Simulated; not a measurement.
# CaSnB2O6, ωPBEh: a self-consistent calculation at fixed positions

Program: an electronic-structure code (development build), plane waves with its own PAW datasets. The cell is strained, with displaced atoms. It was generated, and needn't be a real material.

## Input

Lengths are in Å, energies in eV and positions fractional. Keys for the starting density, mixing and convergence are left out.

```yaml
crystal:
  lattice:
    - [2.389662, 4.217415, 0.023024]
    - [-2.42606, 4.23843, 0.063719]
    - [-2.458828, 1.475068, 5.303408]
  atoms:
    - { symbol: Ca, position: [0.99211, 0.007688, 0.993695] }
    - { symbol: Sn, position: [0.500617, 0.01512, 0.497906] }
    - { symbol: B, position: [0.237763, 0.515001, 0.724545] }
    - { symbol: B, position: [0.772273, 0.478598, 0.277758] }
    - { symbol: O, position: [0.490949, 0.232322, 0.728289] }
    - { symbol: O, position: [0.258499, 0.788708, 0.721685] }
    - { symbol: O, position: [0.94074, 0.543742, 0.730208] }
    - { symbol: O, position: [0.497692, 0.780447, 0.281085] }
    - { symbol: O, position: [0.717673, 0.217358, 0.27144] }
    - { symbol: O, position: [0.045111, 0.45462, 0.269585] }
kpoints:
  mp_grid: { grid: [3, 3, 2], shift: [0, 0, 0] }
magnetization:
  spin_polarized: false
scf:
  occupations: { method: gaussian, width: 0.1416 }
hamiltonian:
  pseudopotentials: { kind: paw }
  xc: wpbeh
basis:
  ecutwfc: 420
```

## Result

The hybrid ran on the mesh above. Its free energy and density were then corrected to a 5×5×4 mesh, by adding the change that a PBE run showed between the two meshes.

- Free energy: -11570.2713 eV per cell, -1157.0271 eV per atom (its zero depends on the PAW datasets)
- Valence electrons: 66
- k-points at the start of the run: 10
- Spin: not polarised

Electrons near each atom are the smooth valence density's integral over a sphere (radii in Å: Ca 1.40, Sn 1.40, B 1.15, O 0.95). The spheres may overlap, only waves up to 11 Å⁻¹ are summed, and the values aren't ionic charges.

| Atom | Electrons |
|---|---|
| Ca 1 | 8.52 |
| Sn 2 | 12.76 |
| B 3 | 5.73 |
| B 4 | 5.47 |
| O 5 | 6.03 |
| O 6 | 5.93 |
| O 7 | 5.96 |
| O 8 | 5.92 |
| O 9 | 5.93 |
| O 10 | 6.06 |

Long-wave Fourier components of the smooth valence density, as the integral over the cell of the density times exp(-iG·r), in electrons:

| h k l | d, Å | Re | Im |
|---|---|---|---|
| 0 0 1 | 5.267 | -8.93 | 0.20 |
| 0 1 1 | 4.084 | -4.82 | -0.03 |
| 1 1 0 | 4.063 | -5.22 | 0.99 |
| 1 0 0 | 4.027 | -4.42 | 0.33 |
| 1 1 1 | 3.760 | 7.02 | 0.11 |
| 1 0 -1 | 3.694 | 6.61 | -0.38 |
| 0 1 0 | 3.670 | 6.81 | -1.37 |
| 0 1 2 | 2.914 | 21.0 | 0.14 |
| 1 0 1 | 2.861 | 21.7 | 1.14 |
| 1 1 -1 | 2.857 | 20.3 | -0.99 |
| 0 0 2 | 2.634 | -13.5 | 0.72 |
| 1 1 2 | 2.557 | 2.09 | 0.22 |
| 1 0 -2 | 2.524 | 1.30 | 0.54 |
| 0 1 -1 | 2.495 | 0.94 | 0.14 |

This state isn't known to be the ground state.
